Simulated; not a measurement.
# S, a composed functional: a self-consistent calculation at fixed positions

Program: an electronic-structure code (development build), plane waves with its own PAW datasets. The system is an isolated atom, molecule or cluster in a periodic box.

## Input

Lengths are in Å, energies in eV and positions fractional. Keys for the starting density, mixing and convergence are left out.

```yaml
crystal:
  lattice:
    - [9.949638, 0.0, 0.0]
    - [0.0, 9.949638, 0.0]
    - [0.0, 0.0, 9.949638]
  atoms:
    - { symbol: S, position: [0.5, 0.5, 0.5], spin: 2.0 }
kpoints:
  mp_grid: { grid: [1, 1, 1], shift: [0.0, 0.0, 0.0] }
magnetization:
  spin_polarized: true
scf:
  occupations: { method: gaussian, width: 0.0289 }
hamiltonian:
  pseudopotentials: { kind: paw }
  xc: { exchange: { b88: 0.22, rpw86: 0.78 }, correlation: lda }
basis:
  ecutwfc: 420
```

## Result

- Free energy: -928.3780 eV per cell, -928.3780 eV per atom (its zero depends on the PAW datasets)
- Energy extrapolated to zero smearing: -928.3780 eV per cell
- Valence electrons: 6
- k-points at the start of the run: 1 (the crystal's symmetry wasn't imposed)
- Spin: collinear
- Total spin moment of the cell: about 2.0 μB

Electrons near each atom are the smooth valence density's integral over a sphere (radii in Å: S 1.32). The spheres may overlap, only waves up to 11 Å⁻¹ are summed, and the values aren't ionic charges. The spin moments are the program's own, from other spheres that don't overlap.

| Atom | Electrons | Spin moment, μB |
|---|---|---|
| S 1 | 4.71 | 2.00 |

Long-wave Fourier components of the smooth valence density, as its integral over the cell times exp(-iG·r), in electrons:

| h k l | d, Å | Re | Im |
|---|---|---|---|
| 0 0 1 | 9.950 | -5.55 | 0.00 |
| 0 1 0 | 9.950 | -5.55 | 0.00 |
| 1 0 0 | 9.950 | -5.45 | 0.00 |
| 0 1 1 | 7.035 | 5.15 | 0.00 |
| 0 1 -1 | 7.035 | 5.15 | 0.00 |
| 1 0 1 | 7.035 | 5.05 | 0.00 |
| 1 0 -1 | 7.035 | 5.05 | 0.00 |
| 1 1 0 | 7.035 | 5.05 | 0.00 |
| 1 -1 0 | 7.035 | 5.05 | 0.00 |
| 1 1 1 | 5.744 | -4.68 | 0.00 |
| 1 1 -1 | 5.744 | -4.68 | 0.00 |
| 1 -1 1 | 5.744 | -4.68 | 0.00 |
| 1 -1 -1 | 5.744 | -4.68 | 0.00 |
| 0 0 2 | 4.975 | 4.43 | 0.00 |

This state isn't known to be the ground state.
